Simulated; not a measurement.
# BaCrHSn, a composed functional: a self-consistent calculation at fixed positions

Program: an electronic-structure code (development build), plane waves with its own PAW datasets. The cell is a known structure type with other elements put in, at an estimated volume. It was generated, and needn't be a real material.

## Input

Lengths are in Å, energies in eV and positions fractional. Keys for the starting density, mixing and convergence are left out.

```yaml
crystal:
  lattice:
    - [4.405554, 0.0, 0.0]
    - [-2.202777, 3.815322, 0.0]
    - [0.0, 0.0, 5.119681]
  atoms:
    - { symbol: Ba, position: [0.0, 0.0, 0.0] }
    - { symbol: Cr, position: [0.6667, 0.3333, 0.5509], spin: 3.0 }
    - { symbol: H, position: [0.6667, 0.3333, 0.8737] }
    - { symbol: Sn, position: [0.3333, 0.6667, 0.4424] }
kpoints:
  mp_grid: { grid: [3, 3, 2], shift: [0, 0, 0] }
magnetization:
  spin_polarized: true
scf:
  occupations: { method: fermi_dirac, width: 0.0229 }
hamiltonian:
  pseudopotentials: { kind: paw }
  xc:
    exchange: pbe
    correlation: pbe
    exx: { coeff: 0.212, omega: 0.334 }
basis:
  ecutwfc: 420
```

## Result

The hybrid ran on the mesh above. Its free energy and density were then corrected to a 5×5×4 mesh, by adding the change that a PBE run showed between the two meshes.

- Free energy: -15374.6518 eV per cell, -3843.6629 eV per atom (its zero depends on the PAW datasets)
- Valence electrons: 39
- k-points at the start of the run: 8
- Spin: collinear
- Total spin moment of the cell: about 3.0 μB

Electrons near each atom are the smooth valence density's integral over a sphere (radii in Å: Ba 1.40, Cr 1.40, H 0.66, Sn 1.40). The spheres may overlap, only waves up to 11 Å⁻¹ are summed, and the values aren't ionic charges. The spin moments are the program's own, from other spheres that don't overlap.

| Atom | Electrons | Spin moment, μB |
|---|---|---|
| Ba 1 | 7.41 | -0.02 |
| Cr 2 | 13.36 | 2.43 |
| H 3 | 0.71 | -0.03 |
| Sn 4 | 12.52 | -0.22 |

Long-wave Fourier components of the smooth valence density, as its integral over the cell times exp(-iG·r), in electrons:

| h k l | d, Å | Re | Im |
|---|---|---|---|
| 0 0 1 | 5.120 | -14.9 | 0.37 |
| 0 1 0 | 3.815 | -5.74 | -1.55 |
| 1 0 0 | 3.815 | -5.74 | 1.55 |
| 1 -1 0 | 3.815 | -5.75 | -1.56 |
| 0 1 1 | 3.059 | 17.3 | 0.28 |
| 0 1 -1 | 3.059 | 6.04 | 0.88 |
| 1 0 1 | 3.059 | 6.04 | -0.88 |
| 1 0 -1 | 3.059 | 17.3 | -0.28 |
| 1 -1 1 | 3.059 | 17.3 | 0.27 |
| 1 -1 -1 | 3.059 | 6.05 | 0.88 |
| 0 0 2 | 2.560 | 14.3 | 0.36 |
| 1 1 0 | 2.203 | 15.2 | 0.00 |
| 1 -2 0 | 2.203 | 15.2 | 0.00 |
| 2 -1 0 | 2.203 | 15.2 | 0.00 |

This state isn't known to be the ground state.
